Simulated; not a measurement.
# Hf2C2O6, a composed functional: a self-consistent calculation at fixed positions

Program: an electronic-structure code (development build), plane waves with its own PAW datasets. The cell is a known structure type with other elements put in, at an estimated volume. It was generated, and needn't be a real material.

## Input

Lengths are in Å, energies in eV and positions fractional. Keys for the starting density, mixing and convergence are left out.

```yaml
crystal:
  lattice:
    - [5.064137, 0.0, 0.0]
    - [-2.532069, 4.385672, 0.0]
    - [0.0, -2.923778, 5.532037]
  atoms:
    - { symbol: Hf, position: [0.0, 0.0, 0.0] }
    - { symbol: Hf, position: [0.5, 0.0, 0.5] }
    - { symbol: C, position: [0.25, 0.5, 0.75] }
    - { symbol: C, position: [0.75, 0.5, 0.25] }
    - { symbol: O, position: [0.5195, 0.5, 0.75] }
    - { symbol: O, position: [0.25, 0.7695, 0.75] }
    - { symbol: O, position: [0.9805, 0.2305, 0.75] }
    - { symbol: O, position: [0.4805, 0.5, 0.25] }
    - { symbol: O, position: [0.75, 0.2305, 0.25] }
    - { symbol: O, position: [0.0195, 0.7695, 0.25] }
kpoints:
  mp_grid: { grid: [4, 5, 3], shift: [0.5, 0.0, 0.5] }
magnetization:
  spin_polarized: false
scf:
  occupations: { method: fermi_dirac }
  lower_state_search: "off"
hamiltonian:
  pseudopotentials: { kind: paw }
  xc: { exchange: r2scan, correlation: pbe }
basis:
  ecutwfc: 500
```

## Result

- Free energy: -35374.5652 eV per cell, -3537.4565 eV per atom (its zero depends on the PAW datasets)
- Energy extrapolated to zero smearing: -35374.4321 eV per cell
- Valence electrons: 96
- k-points at the start of the run: 30
- Spin: not polarised

Electrons near each atom are the smooth valence density's integral over a sphere (radii in Å: Hf 1.40, C 1.06, O 0.95). The spheres may overlap, only waves up to 11 Å⁻¹ are summed, and the values aren't ionic charges.

| Atom | Electrons |
|---|---|
| Hf 1 | 23.76 |
| Hf 2 | 23.76 |
| C 3 | 5.19 |
| C 4 | 5.19 |
| O 5 | 5.90 |
| O 6 | 5.90 |
| O 7 | 5.90 |
| O 8 | 5.90 |
| O 9 | 5.90 |
| O 10 | 5.90 |

Long-wave Fourier components of the smooth valence density, as its integral over the cell times exp(-iG·r), in electrons:

| h k l | d, Å | Re | Im |
|---|---|---|---|
| 0 1 0 | 3.877 | 26.9 | 0.00 |
| 1 0 -1 | 3.877 | 26.9 | 0.00 |
| 1 -1 1 | 3.877 | 26.9 | 0.00 |
| 0 1 -2 | 3.014 | 45.6 | 0.00 |
| 1 0 1 | 3.014 | 45.6 | 0.00 |
| 1 -1 -1 | 3.014 | 45.6 | 0.00 |
| 0 0 2 | 2.766 | 4.21 | 0.00 |
| 1 1 -1 | 2.532 | 24.4 | 0.00 |
| 2 -1 0 | 2.532 | 24.4 | 0.00 |
| 1 -2 1 | 2.532 | 24.4 | 0.00 |
| 1 1 -2 | 2.302 | -16.1 | 0.00 |
| 1 1 0 | 2.302 | 16.1 | 0.00 |
| 2 -1 1 | 2.302 | -16.1 | 0.00 |
| 2 -1 -1 | 2.302 | 16.1 | 0.00 |

This state isn't known to be the ground state.
